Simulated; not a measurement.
# O8Cr2W2, PBE +U: a self-consistent calculation at fixed positions

Program: an electronic-structure code (development build), plane waves with its own PAW datasets. The cell is a known structure type with other elements put in, at an estimated volume. It was generated, and needn't be a real material.

## Input

Lengths are in Å, energies in eV and positions fractional. Keys for the starting density, mixing and convergence are left out.

```yaml
crystal:
  lattice:
    - [4.86163523, 0.0, 0.0]
    - [0.0, 5.80975549, 0.0]
    - [0.07698904, 0.0, 5.01233543]
  atoms:
    - { symbol: O, position: [0.2528, 0.3776, 0.108] }
    - { symbol: O, position: [0.7472, 0.3776, 0.392] }
    - { symbol: O, position: [0.7472, 0.6224, 0.892] }
    - { symbol: O, position: [0.2528, 0.6224, 0.608] }
    - { symbol: O, position: [0.21, 0.0987, 0.5568] }
    - { symbol: O, position: [0.79, 0.0987, 0.9432] }
    - { symbol: O, position: [0.79, 0.9013, 0.4432] }
    - { symbol: O, position: [0.21, 0.9013, 0.0568] }
    - { symbol: Cr, position: [0.5, 0.6804, 0.25] }
    - { symbol: Cr, position: [0.5, 0.3196, 0.75] }
    - { symbol: W, position: [0.0, 0.1815, 0.25] }
    - { symbol: W, position: [0.0, 0.8185, 0.75] }
kpoints:
  mp_grid: { grid: [4, 3, 4], shift: [0.5, 0.5, 0.5] }
magnetization:
  spin_polarized: true
scf:
  occupations: { method: fermi_dirac }
hamiltonian:
  pseudopotentials: { kind: paw }
  xc: pbe
  hubbard:
    projectors: all-electron-ortho-atomic
    sites:
      - { species: Cr, l: d, u_eff: 2.8 }
      - { species: W, l: d, u_eff: 3.32 }
basis:
  ecutwfc: 420
```

## Result

- Free energy: -32057.6523 eV per cell, -2671.4710 eV per atom (its zero depends on the PAW datasets)
- Energy extrapolated to zero smearing: -32057.6360 eV per cell
- Valence electrons: 104
- k-points at the start of the run: 16
- Spin: collinear
- Total spin moment of the cell: about 8.0 μB

Electrons near each atom are the smooth valence density's integral over a sphere (radii in Å: O 0.95, Cr 1.40, W 1.40). The spheres may overlap, only waves up to 11 Å⁻¹ are summed, and the values aren't ionic charges. The spin moments are the program's own, from other spheres that don't overlap.

| Atom | Electrons | Spin moment, μB |
|---|---|---|
| O 1 | 5.78 | -0.04 |
| O 2 | 5.78 | -0.04 |
| O 3 | 5.78 | -0.04 |
| O 4 | 5.78 | -0.04 |
| O 5 | 5.78 | -0.02 |
| O 6 | 5.78 | -0.02 |
| O 7 | 5.78 | -0.02 |
| O 8 | 5.78 | -0.02 |
| Cr 9 | 13.03 | 3.19 |
| Cr 10 | 13.03 | 3.19 |
| W 11 | 13.44 | 0.12 |
| W 12 | 13.44 | 0.12 |

Long-wave Fourier components of the smooth valence density, as its integral over the cell times exp(-iG·r), in electrons:

| h k l | d, Å | Re | Im |
|---|---|---|---|
| 0 1 0 | 5.810 | 1.21 | 0.00 |
| 1 0 0 | 4.861 | 2.46 | 0.00 |
| 0 1 1 | 3.795 | -1.57 | 0.00 |
| 0 1 -1 | 3.795 | 1.57 | 0.00 |
| 1 1 0 | 3.728 | 20.3 | 0.00 |
| 1 -1 0 | 3.728 | 20.3 | 0.00 |
| 1 1 1 | 3.008 | -28.9 | 0.00 |
| 1 -1 1 | 3.008 | 28.9 | 0.00 |
| 1 1 -1 | 2.975 | 28.3 | 0.00 |
| 1 -1 -1 | 2.975 | -28.3 | 0.00 |
| 0 2 0 | 2.905 | -14.4 | 0.00 |
| 0 2 1 | 2.513 | -6.32 | 0.00 |
| 0 2 -1 | 2.513 | 6.32 | 0.00 |
| 0 0 2 | 2.506 | -12.8 | 0.00 |

This state isn't known to be the ground state.
